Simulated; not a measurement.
# NiFe2Se4, PBE with spin-orbit coupling: a self-consistent calculation at fixed positions

Program: an electronic-structure code (development build), plane waves with its own PAW datasets. The cell is a known structure type with other elements put in, at an estimated volume. It was generated, and needn't be a real material.

## Input

Lengths are in Å, energies in eV and positions fractional. Keys for the starting density, mixing and convergence are left out.

```yaml
crystal:
  lattice:
    - [0.0, 3.58949979, 0.0]
    - [6.1794964, 0.0, 0.0]
    - [-2.88128953, 1.7947499, -5.32937171]
  atoms:
    - { symbol: Ni, position: [0.0, 0.0, 0.0], spin: 2, spin_axis: [0.0, 1.0, 0.0] }
    - { symbol: Fe, position: [0.266, 0.712, 0.468], spin: 4, spin_axis: [0.0, 1.0, 0.0] }
    - { symbol: Fe, position: [0.734, 0.288, 0.532], spin: 4, spin_axis: [0.0, 1.0, 0.0] }
    - { symbol: Se, position: [0.366, 0.981, 0.268] }
    - { symbol: Se, position: [0.634, 0.019, 0.732] }
    - { symbol: Se, position: [0.882, 0.455, 0.236] }
    - { symbol: Se, position: [0.118, 0.545, 0.764] }
kpoints:
  mp_grid: { grid: [5, 4, 4], shift: [0.0, 0.0, 0.5] }
magnetization:
  noncollinear: true
  spin_orbit: true
scf:
  occupations: { method: fermi_dirac, width: 0.0337 }
hamiltonian:
  pseudopotentials: { kind: paw_fr }
  xc: pbe
basis:
  ecutwfc: 420
```

## Result

The moments were held by a constraint that the input above leaves out: spin_locking {"lock_directions": true}.

- Free energy: -36679.9171 eV per cell, -5239.9882 eV per atom (its zero depends on the PAW datasets)
- Energy extrapolated to zero smearing: -36679.9034 eV per cell
- Valence electrons: 114
- k-points at the start of the run: 40
- Spin: spinor wavefunctions
- Total spin moment of the cell: about (0.0, 2.9, 0.0) μB

Electrons near each atom are the smooth valence density's integral over a sphere (radii in Å: Ni 1.38, Fe 1.40, Se 1.40). The spheres may overlap, only waves up to 11 Å⁻¹ are summed, and the values aren't ionic charges. The spin moments are the program's own, under a smooth weight round each atom that overlaps its neighbours', so an atom can show some of a neighbour's spin and they needn't add up to the total.

| Atom | Electrons | Spin moment (x, y, z), μB |
|---|---|---|
| Ni 1 | 17.79 | 0.00, 0.01, 0.00 |
| Fe 2 | 15.86 | 0.00, 1.40, 0.00 |
| Fe 3 | 15.86 | 0.00, 1.40, 0.00 |
| Se 4 | 15.13 | 0.00, -0.01, 0.00 |
| Se 5 | 15.13 | 0.00, -0.01, 0.00 |
| Se 6 | 15.16 | 0.00, -0.01, 0.00 |
| Se 7 | 15.16 | 0.00, -0.01, 0.00 |

Long-wave Fourier components of the smooth valence density, as its integral over the cell times exp(-iG·r), in electrons:

| h k l | d, Å | Re | Im |
|---|---|---|---|
| 0 1 0 | 5.436 | 10.5 | 0.00 |
| 0 0 1 | 5.329 | -12.2 | 0.00 |
| 0 1 -1 | 5.255 | 16.3 | 0.00 |
| 1 0 0 | 3.402 | 13.5 | 0.00 |
| 1 0 1 | 3.402 | 13.5 | 0.00 |
| 0 1 1 | 3.133 | 15.9 | 0.00 |
| 1 1 0 | 3.103 | 12.7 | 0.00 |
| 1 -1 1 | 3.103 | 12.7 | 0.00 |
| 0 2 -1 | 3.087 | 18.4 | 0.00 |
| 0 1 -2 | 3.029 | 18.6 | 0.00 |
| 0 2 0 | 2.718 | 30.7 | 0.00 |
| 1 1 1 | 2.705 | -40.6 | 0.00 |
| 1 -1 0 | 2.705 | -40.6 | 0.00 |
| 0 0 2 | 2.665 | -6.80 | 0.00 |
